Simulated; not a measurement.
# Re4N8, PBE: a self-consistent calculation at fixed positions

Program: an electronic-structure code (development build), plane waves with its own PAW datasets. The cell is disordered. It was generated, and needn't be a real material.

## Input

Lengths are in Å, energies in eV and positions fractional. Keys for the starting density, mixing and convergence are left out.

```yaml
crystal:
  lattice:
    - [4.871687, -0.471251, -0.774283]
    - [-0.611365, 4.643266, -0.014208]
    - [-0.368229, -0.130244, 5.149573]
  atoms:
    - { symbol: Re, position: [0.024573, 0.263303, 0.400269] }
    - { symbol: Re, position: [0.291801, 0.959017, 0.140336] }
    - { symbol: Re, position: [0.758983, 0.874546, 0.836275] }
    - { symbol: Re, position: [0.305857, 0.459362, 0.892796] }
    - { symbol: "N", position: [0.665471, 0.278919, 0.076384] }
    - { symbol: "N", position: [0.353897, 0.764541, 0.528032] }
    - { symbol: "N", position: [0.96374, 0.543352, 0.065752] }
    - { symbol: "N", position: [0.644092, 0.21911, 0.577514] }
    - { symbol: "N", position: [0.70525, 0.63221, 0.18958] }
    - { symbol: "N", position: [0.674164, 0.887715, 0.405112] }
    - { symbol: "N", position: [0.926384, 0.682904, 0.496782] }
    - { symbol: "N", position: [0.180191, 0.945834, 0.699554] }
kpoints:
  mp_grid: { grid: [4, 4, 4], shift: [0.0, 0.0, 0.0] }
magnetization:
  spin_polarized: false
scf:
  occupations: { method: fermi_dirac }
  lower_state_search: "off"
hamiltonian:
  pseudopotentials: { kind: paw }
  xc: pbe
basis:
  ecutwfc: 420
```

## Result

- Free energy: -46517.8369 eV per cell, -3876.4864 eV per atom (its zero depends on the PAW datasets)
- Energy extrapolated to zero smearing: -46517.7285 eV per cell
- Valence electrons: 100
- k-points at the start of the run: 36
- Spin: not polarised

Electrons near each atom are the smooth valence density's integral over a sphere (radii in Å: Re 1.40, N 1.02). The spheres may overlap, only waves up to 11 Å⁻¹ are summed, and the values aren't ionic charges.

| Atom | Electrons |
|---|---|
| Re 1 | 13.80 |
| Re 2 | 13.98 |
| Re 3 | 13.81 |
| Re 4 | 13.81 |
| N 5 | 4.95 |
| N 6 | 4.81 |
| N 7 | 5.01 |
| N 8 | 4.61 |
| N 9 | 5.06 |
| N 10 | 5.04 |
| N 11 | 4.88 |
| N 12 | 4.88 |

Long-wave Fourier components of the smooth valence density, as the integral over the cell of the density times exp(-iG·r), in electrons:

| h k l | d, Å | Re | Im |
|---|---|---|---|
| 0 0 1 | 5.021 | 5.52 | -1.83 |
| 1 0 0 | 4.698 | 4.26 | -1.92 |
| 0 1 0 | 4.554 | 5.98 | 4.56 |
| 1 0 -1 | 3.917 | -7.31 | -1.04 |
| 1 -1 0 | 3.732 | 0.86 | 6.50 |
| 0 1 -1 | 3.501 | 0.72 | 4.13 |
| 0 1 1 | 3.259 | -9.43 | 2.68 |
| 1 -1 -1 | 3.195 | 12.6 | -15.0 |
| 1 0 1 | 3.089 | -8.37 | -7.85 |
| 1 1 0 | 2.946 | -6.96 | -2.21 |
| 1 -1 1 | 2.829 | -2.58 | 2.71 |
| 1 1 -1 | 2.786 | 17.8 | 4.27 |
| 0 0 2 | 2.510 | 6.38 | 3.57 |
| 1 0 -2 | 2.466 | 5.37 | -6.18 |

This state isn't known to be the ground state.
